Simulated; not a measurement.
# OsCO3H2, r2SCAN50: a self-consistent calculation at fixed positions

Program: an electronic-structure code (development build), plane waves with its own PAW datasets. The system is an isolated atom, molecule or cluster in a periodic box.

## Input

Lengths are in Å, energies in eV and positions fractional. Keys for the starting density, mixing and convergence are left out.

```yaml
crystal:
  lattice:
    - [11.737668, 0.0, 0.0]
    - [0.0, 11.15692, 0.0]
    - [0.0, 0.0, 9.922399]
  atoms:
    - { symbol: Os, position: [0.485081186, 0.471344216, 0.37924929], spin: 2 }
    - { symbol: C, position: [0.603899378, 0.595294976, 0.423344526] }
    - { symbol: O, position: [0.679402841, 0.662714914, 0.451021193] }
    - { symbol: O, position: [0.332187862, 0.552435013, 0.409934727] }
    - { symbol: H, position: [0.320597159, 0.584636352, 0.496308135] }
    - { symbol: O, position: [0.497677289, 0.337285086, 0.526410787] }
    - { symbol: H, position: [0.489018831, 0.369260395, 0.62075071] }
kpoints:
  mp_grid: { grid: [1, 1, 1], shift: [0, 0, 0] }
magnetization:
  spin_polarized: true
scf:
  occupations: { method: fermi_dirac }
hamiltonian:
  pseudopotentials: { kind: paw }
  xc: r2scan50
basis:
  ecutwfc: 500
```

## Result

- Free energy: -13368.9095 eV per cell, -1909.8442 eV per atom (its zero depends on the PAW datasets)
- Valence electrons: 40
- k-points at the start of the run: 1
- Spin: collinear
- Total spin moment of the cell: about 0.0 μB

Electrons near each atom are the smooth valence density's integral over a sphere (radii in Å: Os 1.40, C 1.06, O 0.95, H 0.66). The spheres may overlap, only waves up to 11 Å⁻¹ are summed, and the values aren't ionic charges. The spin moments are the program's own, from other spheres that don't overlap.

| Atom | Electrons | Spin moment, μB |
|---|---|---|
| Os 1 | 14.61 | -0.02 |
| C 2 | 4.57 | 0.00 |
| O 3 | 5.93 | 0.00 |
| O 4 | 5.86 | -0.02 |
| H 5 | 1.13 | 0.00 |
| O 6 | 5.77 | 0.02 |
| H 7 | 0.95 | 0.00 |

Long-wave Fourier components of the smooth valence density, as its integral over the cell times exp(-iG·r), in electrons:

| h k l | d, Å | Re | Im |
|---|---|---|---|
| 1 0 0 | 11.738 | -30.8 | 0.01 |
| 0 1 0 | 11.157 | -31.1 | 1.06 |
| 0 0 1 | 9.922 | -32.3 | -15.4 |
| 1 1 0 | 8.087 | 20.4 | 5.86 |
| 1 -1 0 | 8.087 | 28.4 | -0.97 |
| 1 0 1 | 7.578 | 23.3 | 11.1 |
| 1 0 -1 | 7.578 | 25.6 | -12.5 |
| 0 1 1 | 7.414 | 27.5 | 12.9 |
| 0 1 -1 | 7.414 | 21.4 | -15.1 |
| 1 1 1 | 6.269 | -14.7 | -14.6 |
| 1 1 -1 | 6.269 | -15.5 | 5.66 |
| 1 -1 1 | 6.269 | -19.2 | -10.9 |
| 1 -1 -1 | 6.269 | -25.8 | 13.4 |
| 2 0 0 | 5.869 | 13.5 | 0.69 |

This state isn't known to be the ground state.
